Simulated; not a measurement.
# Sb2Y2, a composed functional: a self-consistent calculation at fixed positions

Program: an electronic-structure code (development build), plane waves with its own PAW datasets. The cell is strained, with displaced atoms. It was generated, and needn't be a real material.

## Input

Lengths are in Å, energies in eV and positions fractional. Keys for the starting density, mixing and convergence are left out.

```yaml
crystal:
  lattice:
    - [-3.082969, -0.00848, 3.064053]
    - [3.143596, -0.048865, 3.12468]
    - [-0.040385, 6.010757, -0.057345]
  atoms:
    - { symbol: Sb, position: [0.990543, 0.007081, 0.015054] }
    - { symbol: Sb, position: [0.505152, 0.481856, 0.495982] }
    - { symbol: "Y", position: [0.967916, 0.977394, 0.495078] }
    - { symbol: "Y", position: [0.493255, 0.518616, 0.002721] }
kpoints:
  mp_grid: { grid: [4, 4, 3], shift: [0.0, 0.5, 0.0] }
magnetization:
  spin_polarized: false
scf:
  occupations: { method: cold, width: 0.0125 }
  lower_state_search: "off"
hamiltonian:
  pseudopotentials: { kind: paw }
  xc: { exchange: slater, correlation: vwn5 }
basis:
  ecutwfc: 420
```

## Result

- Free energy: -20169.4848 eV per cell, -5042.3712 eV per atom (its zero depends on the PAW datasets)
- Energy extrapolated to zero smearing: -20169.4848 eV per cell
- Valence electrons: 52
- k-points at the start of the run: 24
- Spin: not polarised

Electrons near each atom are the smooth valence density's integral over a sphere (radii in Å: Sb 1.40, Y 1.40). The spheres may overlap, only waves up to 11 Å⁻¹ are summed, and the values aren't ionic charges.

| Atom | Electrons |
|---|---|
| Sb 1 | 13.35 |
| Sb 2 | 13.35 |
| Y 3 | 8.87 |
| Y 4 | 8.85 |

Long-wave Fourier components of the smooth valence density, as its integral over the cell times exp(-iG·r), in electrons:

| h k l | d, Å | Re | Im |
|---|---|---|---|
| 0 0 1 | 6.010 | -0.05 | -1.98 |
| 0 1 0 | 4.431 | 0.04 | 0.10 |
| 1 0 0 | 4.346 | -0.15 | 2.24 |
| 0 1 -1 | 3.606 | 8.00 | 1.36 |
| 0 1 1 | 3.529 | 7.87 | -0.24 |
| 1 0 -1 | 3.529 | 7.90 | -0.45 |
| 1 0 1 | 3.515 | 8.08 | -2.02 |
| 1 -1 0 | 3.113 | 29.0 | 0.79 |
| 1 1 0 | 3.094 | 28.7 | 2.29 |
| 0 0 2 | 3.005 | 28.0 | -1.09 |
| 1 -1 1 | 2.779 | 0.03 | 1.31 |
| 1 1 -1 | 2.772 | 0.18 | -1.25 |
| 1 -1 -1 | 2.749 | -0.12 | 3.74 |
| 1 1 1 | 2.730 | 0.32 | -3.65 |

This state isn't known to be the ground state.
